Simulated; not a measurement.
# Ca2Cu2F8, r2SCAN: a self-consistent calculation at fixed positions

Program: an electronic-structure code (development build), plane waves with its own PAW datasets. The cell matches entry 1534090 of the Crystallography Open Database, at 1.008 times its volume per atom.

## Input

Lengths are in Å, energies in eV and positions fractional. Keys for the starting density, mixing and convergence are left out.

```yaml
crystal:
  lattice:
    - [0.0, 5.391404, 0.0]
    - [5.391404, 0.0, 0.0]
    - [2.695702, 2.695702, -5.173823]
  atoms:
    - { symbol: Ca, position: [0.25, 0.25, 0.5] }
    - { symbol: Ca, position: [0.75, 0.75, 0.5] }
    - { symbol: Cu, position: [0.5, 0.0, 0.0] }
    - { symbol: Cu, position: [0.0, 0.5, 0.0] }
    - { symbol: F, position: [0.8038, 0.3038, 0.7438] }
    - { symbol: F, position: [0.3038, 0.4524, 0.7438] }
    - { symbol: F, position: [0.4524, 0.9524, 0.7438] }
    - { symbol: F, position: [0.9524, 0.8038, 0.7438] }
    - { symbol: F, position: [0.6962, 0.5476, 0.2562] }
    - { symbol: F, position: [0.1962, 0.6962, 0.2562] }
    - { symbol: F, position: [0.0476, 0.1962, 0.2562] }
    - { symbol: F, position: [0.5476, 0.0476, 0.2562] }
kpoints:
  mp_grid: { grid: [4, 4, 4], shift: [0.0, 0.0, 0.5] }
magnetization:
  spin_polarized: false
scf:
  occupations: { method: fermi_dirac, width: 0.0358 }
  lower_state_search: "off"
hamiltonian:
  pseudopotentials: { kind: paw }
  xc: r2scan
basis:
  ecutwfc: 500
```

## Result

- Free energy: -23396.1284 eV per cell, -1949.6774 eV per atom (its zero depends on the PAW datasets)
- Energy extrapolated to zero smearing: -23396.0967 eV per cell
- Valence electrons: 114
- k-points at the start of the run: 11
- Spin: not polarised

Electrons near each atom are the smooth valence density's integral over a sphere (radii in Å: Ca 1.40, Cu 1.40, F 0.96). The spheres may overlap, only waves up to 11 Å⁻¹ are summed, and the values aren't ionic charges.

| Atom | Electrons |
|---|---|
| Ca 1 | 8.53 |
| Ca 2 | 8.53 |
| Cu 3 | 19.05 |
| Cu 4 | 19.05 |
| F 5 | 6.75 |
| F 6 | 6.75 |
| F 7 | 6.75 |
| F 8 | 6.75 |
| F 9 | 6.75 |
| F 10 | 6.75 |
| F 11 | 6.75 |
| F 12 | 6.75 |

Long-wave Fourier components of the smooth valence density, as its integral over the cell times exp(-iG·r), in electrons:

| h k l | d, Å | Re | Im |
|---|---|---|---|
| 0 0 1 | 5.174 | 16.3 | 0.00 |
| 1 1 1 | 3.812 | -28.1 | 0.00 |
| 1 -1 0 | 3.812 | -28.1 | 0.00 |
| 1 1 0 | 3.069 | -40.2 | 0.00 |
| 1 1 2 | 3.069 | -40.2 | 0.00 |
| 1 -1 1 | 3.069 | -40.2 | 0.00 |
| 1 -1 -1 | 3.069 | -40.2 | 0.00 |
| 0 2 1 | 2.696 | 13.0 | 0.00 |
| 2 0 1 | 2.696 | 13.0 | 0.00 |
| 0 0 2 | 2.587 | -3.43 | 0.00 |
| 0 2 0 | 2.391 | 17.4 | 0.00 |
| 0 2 2 | 2.391 | 17.4 | 0.00 |
| 2 0 0 | 2.391 | 17.4 | 0.00 |
| 2 0 2 | 2.391 | 17.4 | 0.00 |

This state isn't known to be the ground state.
